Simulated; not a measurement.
# TePd3O6, BLYP: a self-consistent calculation at fixed positions

Program: an electronic-structure code (development build), plane waves with its own PAW datasets. The cell is a known structure type with other elements put in, then strained and with its atoms displaced. It was generated, and needn't be a real material.

## Input

Lengths are in Å, energies in eV and positions fractional. Keys for the starting density, mixing and convergence are left out.

```yaml
crystal:
  lattice:
    - [5.32215, -0.061478, 0.052033]
    - [-2.714317, 4.538892, -0.047377]
    - [-2.632071, 1.511295, 4.673531]
  atoms:
    - { symbol: Te, position: [0.120567, 0.861945, 0.425538] }
    - { symbol: Pd, position: [0.652625, 0.358481, 0.945207] }
    - { symbol: Pd, position: [0.340233, 0.643282, 0.063252] }
    - { symbol: O, position: [0.433242, 0.260089, 0.250233] }
    - { symbol: O, position: [0.7533, 0.94081, 0.236286] }
    - { symbol: O, position: [0.05054, 0.561618, 0.244987] }
    - { symbol: Pd, position: [0.886868, 0.185669, 0.555624] }
    - { symbol: O, position: [0.566816, 0.745285, 0.779405] }
    - { symbol: O, position: [0.246064, 0.071847, 0.764125] }
    - { symbol: O, position: [0.942291, 0.426696, 0.765873] }
kpoints:
  mp_grid: { grid: [4, 4, 4], shift: [0.5, 0.0, 0.0] }
magnetization:
  spin_polarized: false
scf:
  occupations: { method: fermi_dirac }
  lower_state_search: "off"
hamiltonian:
  pseudopotentials: { kind: paw }
  xc: blyp
basis:
  ecutwfc: 420
```

## Result

- Free energy: -31362.7003 eV per cell, -3136.2700 eV per atom (its zero depends on the PAW datasets)
- Energy extrapolated to zero smearing: -31362.6149 eV per cell
- Valence electrons: 106
- k-points at the start of the run: 32
- Spin: not polarised

Electrons near each atom are the smooth valence density's integral over a sphere (radii in Å: Te 1.40, Pd 1.40, O 0.95). The spheres may overlap, only waves up to 11 Å⁻¹ are summed, and the values aren't ionic charges.

| Atom | Electrons |
|---|---|
| Te 1 | 14.43 |
| Pd 2 | 17.62 |
| Pd 3 | 17.68 |
| O 4 | 5.70 |
| O 5 | 5.77 |
| O 6 | 5.77 |
| Pd 7 | 17.69 |
| O 8 | 5.59 |
| O 9 | 5.68 |
| O 10 | 5.71 |

Long-wave Fourier components of the smooth valence density, as its integral over the cell times exp(-iG·r), in electrons:

| h k l | d, Å | Re | Im |
|---|---|---|---|
| 0 0 1 | 4.706 | 5.25 | -1.22 |
| 1 -1 -1 | 4.371 | -2.43 | -1.41 |
| 1 0 0 | 4.334 | 3.96 | 1.10 |
| 0 1 0 | 4.305 | -5.05 | -4.76 |
| 1 -1 0 | 3.910 | -14.1 | 2.11 |
| 1 0 -1 | 3.795 | -18.8 | -1.28 |
| 0 1 1 | 3.783 | -13.0 | 3.95 |
| 1 0 1 | 2.802 | -34.3 | -0.82 |
| 0 1 -1 | 2.791 | -32.5 | 4.63 |
| 1 -1 -2 | 2.778 | -33.8 | -0.70 |
| 2 -1 -1 | 2.660 | 26.5 | 0.88 |
| 1 -2 -1 | 2.643 | 27.4 | 4.61 |
| 1 1 0 | 2.591 | 25.9 | -3.35 |
| 1 -1 1 | 2.434 | -2.56 | -1.74 |

This state isn't known to be the ground state.
